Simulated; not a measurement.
# O6B2W2, LDA: a self-consistent calculation at fixed positions

Program: an electronic-structure code (development build), plane waves with its own PAW datasets. The cell is a known structure type with other elements put in, at an estimated volume. It was generated, and needn't be a real material.

## Input

Lengths are in Å, energies in eV and positions fractional. Keys for the starting density, mixing and convergence are left out.

```yaml
crystal:
  lattice:
    - [4.652773, 0.0, 0.0]
    - [-2.326387, 4.029421, 0.0]
    - [-2.326387, 1.34314, 4.985298]
  atoms:
    - { symbol: O, position: [0.96038, 0.75, 0.75] }
    - { symbol: O, position: [0.25, 0.46038, 0.75] }
    - { symbol: O, position: [0.53962, 0.03962, 0.75] }
    - { symbol: O, position: [0.03962, 0.25, 0.25] }
    - { symbol: O, position: [0.75, 0.53962, 0.25] }
    - { symbol: O, position: [0.46038, 0.96038, 0.25] }
    - { symbol: B, position: [0.25, 0.75, 0.75] }
    - { symbol: B, position: [0.75, 0.25, 0.25] }
    - { symbol: W, position: [0.0, 0.0, 0.0] }
    - { symbol: W, position: [0.5, 0.5, 0.5] }
kpoints:
  mp_grid: { grid: [5, 5, 4], shift: [0.5, 0.5, 0.5] }
magnetization:
  spin_polarized: false
scf:
  occupations: { method: fermi_dirac }
  lower_state_search: "off"
hamiltonian:
  pseudopotentials: { kind: paw }
  xc: lda
basis:
  ecutwfc: 420
```

## Result

- Free energy: -23892.0205 eV per cell, -2389.2020 eV per atom (its zero depends on the PAW datasets)
- Energy extrapolated to zero smearing: -23891.8813 eV per cell
- Valence electrons: 70
- k-points at the start of the run: 30
- Spin: not polarised

Electrons near each atom are the smooth valence density's integral over a sphere (radii in Å: O 0.95, B 1.15, W 1.40). The spheres may overlap, only waves up to 11 Å⁻¹ are summed, and the values aren't ionic charges.

| Atom | Electrons |
|---|---|
| O 1 | 5.95 |
| O 2 | 5.95 |
| O 3 | 5.95 |
| O 4 | 5.95 |
| O 5 | 5.95 |
| O 6 | 5.95 |
| B 7 | 5.73 |
| B 8 | 5.73 |
| W 9 | 12.80 |
| W 10 | 12.80 |

Long-wave Fourier components of the smooth valence density, as its integral over the cell times exp(-iG·r), in electrons:

| h k l | d, Å | Re | Im |
|---|---|---|---|
| 0 1 1 | 3.547 | 9.28 | 0.00 |
| 1 -1 0 | 3.547 | 9.28 | 0.00 |
| 1 0 -1 | 3.547 | 9.28 | 0.00 |
| 0 1 -1 | 2.741 | 19.6 | 0.00 |
| 1 0 1 | 2.741 | 19.6 | 0.00 |
| 1 -1 -2 | 2.741 | 19.6 | 0.00 |
| 0 0 2 | 2.493 | -13.3 | 0.00 |
| 1 1 0 | 2.326 | 1.88 | 0.00 |
| 1 -2 -1 | 2.326 | 1.88 | 0.00 |
| 2 -1 -1 | 2.326 | 1.88 | 0.00 |
| 1 1 1 | 2.108 | -15.6 | 0.00 |
| 1 1 -1 | 2.108 | 15.6 | 0.00 |
| 1 -2 0 | 2.108 | -15.6 | 0.00 |
| 1 -2 -2 | 2.108 | 15.6 | 0.00 |

This state isn't known to be the ground state.
